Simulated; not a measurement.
# H6Rb2Se4, a composed functional: a self-consistent calculation at fixed positions

Program: an electronic-structure code (development build), plane waves with its own PAW datasets. The cell is a known structure type with other elements put in, at an estimated volume. It was generated, and needn't be a real material.

## Input

Lengths are in Å, energies in eV and positions fractional. Keys for the starting density, mixing and convergence are left out.

```yaml
crystal:
  lattice:
    - [0.0, 3.974724, 0.0]
    - [7.529671, -1.987362, 0.0]
    - [3.425062, 0.0, -7.164702]
  atoms:
    - { symbol: H, position: [0.68846, 0.37692, 0.55987] }
    - { symbol: H, position: [0.31154, 0.62308, 0.44013] }
    - { symbol: Rb, position: [0.13545, 0.2709, 0.9526] }
    - { symbol: Rb, position: [0.86455, 0.7291, 0.0474] }
    - { symbol: H, position: [0.59465, 0.1893, 0.35129] }
    - { symbol: H, position: [0.40535, 0.8107, 0.64871] }
    - { symbol: Se, position: [0.51514, 0.03028, 0.78714] }
    - { symbol: Se, position: [0.48486, 0.96972, 0.21286] }
    - { symbol: Se, position: [0.20383, 0.40766, 0.29386] }
    - { symbol: Se, position: [0.79617, 0.59234, 0.70614] }
    - { symbol: H, position: [0.05605, 0.1121, 0.60162] }
    - { symbol: H, position: [0.94395, 0.8879, 0.39838] }
kpoints:
  mp_grid: { grid: [5, 3, 3], shift: [0.5, 0.0, 0.0] }
magnetization:
  spin_polarized: false
scf:
  occupations: { method: methfessel_paxton, width: 0.0462 }
  lower_state_search: "off"
hamiltonian:
  pseudopotentials: { kind: paw }
  xc: { exchange: r2scan, correlation: pbe }
basis:
  ecutwfc: 500
```

## Result

- Free energy: -28553.4695 eV per cell, -2379.4558 eV per atom (its zero depends on the PAW datasets)
- Energy extrapolated to zero smearing: -28553.4695 eV per cell
- Valence electrons: 88
- k-points at the start of the run: 23
- Spin: not polarised

Electrons near each atom are the smooth valence density's integral over a sphere (radii in Å: H 0.66, Rb 1.40, Se 1.40). The spheres may overlap, only waves up to 11 Å⁻¹ are summed, and the values aren't ionic charges.

| Atom | Electrons |
|---|---|
| H 1 | 0.39 |
| H 2 | 0.39 |
| Rb 3 | 7.57 |
| Rb 4 | 7.57 |
| H 5 | 0.39 |
| H 6 | 0.39 |
| Se 7 | 14.83 |
| Se 8 | 14.83 |
| Se 9 | 14.79 |
| Se 10 | 14.79 |
| H 11 | 0.39 |
| H 12 | 0.39 |

Long-wave Fourier components of the smooth valence density, as its integral over the cell times exp(-iG·r), in electrons:

| h k l | d, Å | Re | Im |
|---|---|---|---|
| 0 0 1 | 7.165 | 9.05 | 0.00 |
| 0 1 0 | 6.793 | 3.05 | 0.00 |
| 0 1 1 | 6.534 | 5.19 | 0.00 |
| 0 1 -1 | 4.121 | 15.7 | 0.00 |
| 0 1 2 | 3.948 | 9.33 | 0.00 |
| 1 0 0 | 3.815 | -10.9 | 0.00 |
| 1 -1 0 | 3.815 | -10.9 | 0.00 |
| 0 2 1 | 3.761 | 22.7 | 0.00 |
| 0 0 2 | 3.582 | -32.8 | 0.00 |
| 1 0 1 | 3.550 | -22.6 | 0.00 |
| 1 -1 -1 | 3.550 | -22.6 | 0.00 |
| 0 2 0 | 3.397 | 21.2 | 0.00 |
| 0 2 2 | 3.267 | -41.9 | 0.00 |
| 1 0 -1 | 3.210 | 19.4 | 0.00 |

This state isn't known to be the ground state.
